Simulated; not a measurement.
# C4Si4Nd2, PBE: a self-consistent calculation at fixed positions

Program: an electronic-structure code (development build), plane waves with its own PAW datasets. The cell is a known structure type with other elements put in, then strained and with its atoms displaced. It was generated, and needn't be a real material.

## Input

Lengths are in Å, energies in eV and positions fractional. Keys for the starting density, mixing and convergence are left out.

```yaml
crystal:
  lattice:
    - [5.944099, 0.054135, 0.095813]
    - [0.054135, 5.9858, -0.032159]
    - [0.067046, -0.022504, 4.190504]
  atoms:
    - { symbol: C, position: [0.170549, 0.647312, 0.506786] }
    - { symbol: C, position: [0.32496, 0.144382, 0.495868] }
    - { symbol: C, position: [0.847655, 0.333675, 0.50325] }
    - { symbol: C, position: [0.658764, 0.833498, 0.486265] }
    - { symbol: Si, position: [0.366616, 0.84708, 0.49621] }
    - { symbol: Si, position: [0.14302, 0.357913, 0.506011] }
    - { symbol: Si, position: [0.637938, 0.137893, 0.484236] }
    - { symbol: Si, position: [0.864985, 0.641255, 0.495519] }
    - { symbol: Nd, position: [0.992275, 0.991919, 0.994436] }
    - { symbol: Nd, position: [0.513676, 0.514681, 0.014677] }
kpoints:
  mp_grid: { grid: [3, 3, 4], shift: [0.5, 0.0, 0.5] }
magnetization:
  spin_polarized: false
scf:
  occupations: { method: fermi_dirac }
  lower_state_search: "off"
hamiltonian:
  pseudopotentials: { kind: paw }
  xc: pbe
basis:
  ecutwfc: 420
```

## Result

- Free energy: -18202.8582 eV per cell, -1820.2858 eV per atom (its zero depends on the PAW datasets)
- Energy extrapolated to zero smearing: -18202.3109 eV per cell
- Valence electrons: 60
- k-points at the start of the run: 18
- Spin: not polarised

Electrons near each atom are the smooth valence density's integral over a sphere (radii in Å: C 1.06, Si 1.40, Nd 1.40). The spheres may overlap, only waves up to 11 Å⁻¹ are summed, and the values aren't ionic charges.

| Atom | Electrons |
|---|---|
| C 1 | 4.30 |
| C 2 | 4.25 |
| C 3 | 4.22 |
| C 4 | 4.33 |
| Si 5 | 5.09 |
| Si 6 | 5.15 |
| Si 7 | 4.68 |
| Si 8 | 4.90 |
| Nd 9 | 11.60 |
| Nd 10 | 11.62 |

Long-wave Fourier components of the smooth valence density, as its integral over the cell times exp(-iG·r), in electrons:

| h k l | d, Å | Re | Im |
|---|---|---|---|
| 0 1 0 | 5.985 | -0.02 | 1.83 |
| 1 0 0 | 5.941 | 0.14 | 1.09 |
| 1 1 0 | 4.256 | 11.2 | -1.39 |
| 0 0 1 | 4.189 | -2.21 | -0.94 |
| 1 -1 0 | 4.178 | 11.4 | 0.95 |
| 1 0 1 | 3.477 | 0.34 | 2.84 |
| 0 1 -1 | 3.450 | -0.05 | 0.40 |
| 0 1 1 | 3.414 | 0.22 | 1.57 |
| 1 0 -1 | 3.373 | -0.50 | 0.03 |
| 1 1 1 | 3.008 | 17.5 | -0.03 |
| 1 -1 1 | 3.004 | 17.6 | -1.19 |
| 0 2 0 | 2.992 | 8.18 | -1.18 |
| 2 0 0 | 2.970 | 7.55 | -0.42 |
| 1 1 -1 | 2.963 | 17.3 | 0.15 |

This state isn't known to be the ground state.
